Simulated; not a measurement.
# Ir4Ce2Au2, PBE +U: a self-consistent calculation at fixed positions

Program: an electronic-structure code (development build), plane waves with its own PAW datasets. The cell is a known structure type with other elements put in, at an estimated volume. It was generated, and needn't be a real material.

## Input

Lengths are in Å, energies in eV and positions fractional. Keys for the starting density, mixing and convergence are left out.

```yaml
crystal:
  lattice:
    - [4.04050377, 0.0, 0.0]
    - [0.0, 4.04050377, 0.0]
    - [0.0, 0.0, 8.56333761]
  atoms:
    - { symbol: Ir, position: [0.25, 0.25, 0.8153], spin: 1.0 }
    - { symbol: Ir, position: [0.75, 0.75, 0.1847], spin: 1.0 }
    - { symbol: Ce, position: [0.75, 0.75, 0.7635], spin: 1.0 }
    - { symbol: Ce, position: [0.25, 0.25, 0.2365], spin: 1.0 }
    - { symbol: Ir, position: [0.75, 0.25, 0.5], spin: 1.0 }
    - { symbol: Ir, position: [0.25, 0.75, 0.5], spin: 1.0 }
    - { symbol: Au, position: [0.75, 0.25, 0.0] }
    - { symbol: Au, position: [0.25, 0.75, 0.0] }
kpoints:
  mp_grid: { grid: [5, 5, 2], shift: [0.0, 0.0, 0.0] }
magnetization:
  spin_polarized: true
scf:
  occupations: { method: gaussian, width: 0.0728 }
hamiltonian:
  pseudopotentials: { kind: paw }
  xc: pbe
  hubbard:
    projectors: all-electron-ortho-atomic
    sites: [{ species: Ce, l: f, u: 7.4, j: 0.7 }]
basis:
  ecutwfc: 420
```

## Result

- Free energy: -87184.9678 eV per cell, -10898.1210 eV per atom (its zero depends on the PAW datasets)
- Energy extrapolated to zero smearing: -87184.9554 eV per cell
- Valence electrons: 130
- k-points at the start of the run: 26 (the crystal's symmetry wasn't imposed)
- Spin: collinear
- Total spin moment of the cell: about 1.4 μB

Electrons near each atom are the smooth valence density's integral over a sphere (radii in Å: Ir 1.40, Ce 1.40, Au 1.40). The spheres may overlap, only waves up to 11 Å⁻¹ are summed, and the values aren't ionic charges. The spin moments are the program's own, from other spheres that don't overlap.

| Atom | Electrons | Spin moment, μB |
|---|---|---|
| Ir 1 | 16.29 | -0.07 |
| Ir 2 | 16.29 | -0.07 |
| Ce 3 | 9.70 | 0.94 |
| Ce 4 | 9.70 | 0.94 |
| Ir 5 | 15.77 | -0.20 |
| Ir 6 | 15.77 | -0.20 |
| Au 7 | 18.49 | -0.01 |
| Au 8 | 18.49 | -0.01 |

Long-wave Fourier components of the smooth valence density, as its integral over the cell times exp(-iG·r), in electrons:

| h k l | d, Å | Re | Im |
|---|---|---|---|
| 0 0 1 | 8.563 | 18.3 | 0.00 |
| 0 0 2 | 4.282 | 23.3 | 0.00 |
| 0 1 1 | 3.654 | 9.30 | 0.00 |
| 0 1 -1 | 3.654 | -9.30 | 0.00 |
| 1 0 1 | 3.654 | 9.30 | 0.00 |
| 1 0 -1 | 3.654 | -9.30 | 0.00 |
| 0 1 2 | 2.939 | 12.8 | 0.00 |
| 0 1 -2 | 2.939 | -12.8 | 0.00 |
| 1 0 2 | 2.939 | 12.8 | 0.00 |
| 1 0 -2 | 2.939 | -12.8 | 0.00 |
| 1 1 0 | 2.857 | 13.8 | 0.00 |
| 1 -1 0 | 2.857 | -13.8 | 0.00 |
| 0 0 3 | 2.854 | -16.6 | 0.00 |
| 1 1 1 | 2.710 | -4.44 | 0.00 |

This state isn't known to be the ground state. An open f shell has many self-consistent states, and a run often ends in a higher one.
